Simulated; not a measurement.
# F6PdCs2, a composed functional: a self-consistent calculation at fixed positions

Program: an electronic-structure code (development build), plane waves with its own PAW datasets. The cell is strained, with displaced atoms. It was generated, and needn't be a real material.

## Input

Lengths are in Å, energies in eV and positions fractional. Keys for the starting density, mixing and convergence are left out.

```yaml
crystal:
  lattice:
    - [0.026511, 4.607268, 4.617987]
    - [4.623861, 0.032679, 4.611819]
    - [4.617829, 4.595068, 0.038711]
  atoms:
    - { symbol: F, position: [0.810493, 0.174149, 0.21513] }
    - { symbol: F, position: [0.197288, 0.787121, 0.206186] }
    - { symbol: F, position: [0.233697, 0.787688, 0.786897] }
    - { symbol: F, position: [0.792792, 0.161027, 0.868084] }
    - { symbol: F, position: [0.189635, 0.186238, 0.81857] }
    - { symbol: F, position: [0.764978, 0.829819, 0.207445] }
    - { symbol: Pd, position: [0.001769, 0.035997, 0.019312] }
    - { symbol: Cs, position: [0.279521, 0.2637, 0.269326] }
    - { symbol: Cs, position: [0.744928, 0.7613, 0.761554] }
kpoints:
  mp_grid: { grid: [4, 4, 4], shift: [0.5, 0.5, 0.5] }
magnetization:
  spin_polarized: false
scf:
  occupations: { method: fermi_dirac }
  lower_state_search: "off"
hamiltonian:
  pseudopotentials: { kind: paw }
  xc: { exchange: r2scan, correlation: pbesol }
basis:
  ecutwfc: 500
```

## Result

- Free energy: -23249.9964 eV per cell, -2583.3329 eV per atom (its zero depends on the PAW datasets)
- Energy extrapolated to zero smearing: -23249.9964 eV per cell
- Valence electrons: 78
- k-points at the start of the run: 32
- Spin: not polarised

Electrons near each atom are the smooth valence density's integral over a sphere (radii in Å: F 0.96, Pd 1.40, Cs 1.40). The spheres may overlap, only waves up to 11 Å⁻¹ are summed, and the values aren't ionic charges.

| Atom | Electrons |
|---|---|
| F 1 | 7.14 |
| F 2 | 6.84 |
| F 3 | 6.69 |
| F 4 | 6.91 |
| F 5 | 7.12 |
| F 6 | 6.73 |
| Pd 7 | 21.05 |
| Cs 8 | 6.69 |
| Cs 9 | 6.68 |

Long-wave Fourier components of the smooth valence density, as its integral over the cell times exp(-iG·r), in electrons:

| h k l | d, Å | Re | Im |
|---|---|---|---|
| 1 1 1 | 5.345 | 29.8 | -5.60 |
| 1 0 0 | 5.304 | 23.7 | -0.02 |
| 0 1 0 | 5.294 | 29.8 | -1.87 |
| 0 0 1 | 5.285 | 28.2 | -3.64 |
| 0 1 1 | 4.607 | 17.5 | -6.75 |
| 1 1 0 | 4.595 | 18.7 | -0.37 |
| 1 0 1 | 4.585 | 20.4 | 0.67 |
| 1 2 1 | 3.265 | 11.0 | -7.90 |
| 2 1 1 | 3.261 | 10.6 | -9.78 |
| 1 1 2 | 3.257 | 12.1 | -6.51 |
| 1 -1 0 | 3.243 | 11.6 | 8.27 |
| 1 0 -1 | 3.242 | 10.1 | 3.61 |
| 0 1 -1 | 3.230 | 15.4 | -2.64 |
| 1 2 2 | 2.788 | 8.60 | -8.44 |

This state isn't known to be the ground state.
